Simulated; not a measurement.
# ClP4O6K, r2SCAN: a self-consistent calculation at fixed positions

Program: an electronic-structure code (development build), plane waves with its own PAW datasets. The cell is a known structure type with other elements put in, then strained and with its atoms displaced. It was generated, and needn't be a real material.

## Input

Lengths are in Å, energies in eV and positions fractional. Keys for the starting density, mixing and convergence are left out.

```yaml
crystal:
  lattice:
    - [2.394005, 4.260254, -0.002247]
    - [-2.463644, 4.30046, -0.017277]
    - [0.026095, -0.019571, 8.450166]
  atoms:
    - { symbol: Cl, position: [0.002017, 0.002028, 0.999713] }
    - { symbol: P, position: [0.33696, 0.345787, 0.20819] }
    - { symbol: P, position: [0.667932, 0.66916, 0.209239] }
    - { symbol: P, position: [0.335357, 0.336717, 0.777476] }
    - { symbol: P, position: [0.664064, 0.670937, 0.77986] }
    - { symbol: O, position: [0.503827, 0.489906, 0.321054] }
    - { symbol: O, position: [0.485954, 0.009445, 0.325554] }
    - { symbol: O, position: [0.012511, 0.493178, 0.320148] }
    - { symbol: O, position: [0.989019, 0.507353, 0.680158] }
    - { symbol: O, position: [0.498341, 0.996295, 0.682506] }
    - { symbol: O, position: [0.496338, 0.510327, 0.685051] }
    - { symbol: K, position: [0.997747, 0.995682, 0.505529] }
kpoints:
  mp_grid: { grid: [4, 4, 2], shift: [0.5, 0.5, 0.5] }
magnetization:
  spin_polarized: false
scf:
  occupations: { method: fermi_dirac }
  lower_state_search: "off"
hamiltonian:
  pseudopotentials: { kind: paw }
  xc: r2scan
basis:
  ecutwfc: 500
```

## Result

- Free energy: -9078.2272 eV per cell, -756.5189 eV per atom (its zero depends on the PAW datasets)
- Energy extrapolated to zero smearing: -9078.2272 eV per cell
- Valence electrons: 72
- k-points at the start of the run: 16
- Spin: not polarised

Electrons near each atom are the smooth valence density's integral over a sphere (radii in Å: Cl 1.28, P 1.39, O 0.95, K 1.40). The spheres may overlap, only waves up to 11 Å⁻¹ are summed, and the values aren't ionic charges.

| Atom | Electrons |
|---|---|
| Cl 1 | 6.16 |
| P 2 | 6.50 |
| P 3 | 5.84 |
| P 4 | 6.76 |
| P 5 | 7.32 |
| O 6 | 5.92 |
| O 7 | 5.84 |
| O 8 | 5.92 |
| O 9 | 6.02 |
| O 10 | 6.02 |
| O 11 | 6.03 |
| K 12 | 7.85 |

Long-wave Fourier components of the smooth valence density, as its integral over the cell times exp(-iG·r), in electrons:

| h k l | d, Å | Re | Im |
|---|---|---|---|
| 0 0 1 | 8.450 | -12.5 | 0.62 |
| 1 1 0 | 4.280 | -4.28 | 0.08 |
| 0 1 0 | 4.254 | -4.55 | 0.15 |
| 0 0 2 | 4.225 | -17.5 | -0.40 |
| 1 0 0 | 4.195 | -4.54 | -0.49 |
| 1 1 -1 | 3.825 | 1.15 | -0.23 |
| 0 1 -1 | 3.812 | 2.72 | -0.38 |
| 1 1 1 | 3.811 | 2.65 | -0.21 |
| 0 1 1 | 3.788 | 0.03 | 0.22 |
| 1 0 1 | 3.762 | 0.78 | 0.06 |
| 1 0 -1 | 3.753 | 2.34 | 0.17 |
| 1 1 -2 | 3.014 | 17.0 | 0.47 |
| 0 1 -2 | 3.009 | 16.3 | 0.14 |
| 1 1 2 | 3.000 | 16.1 | -0.13 |

This state isn't known to be the ground state.
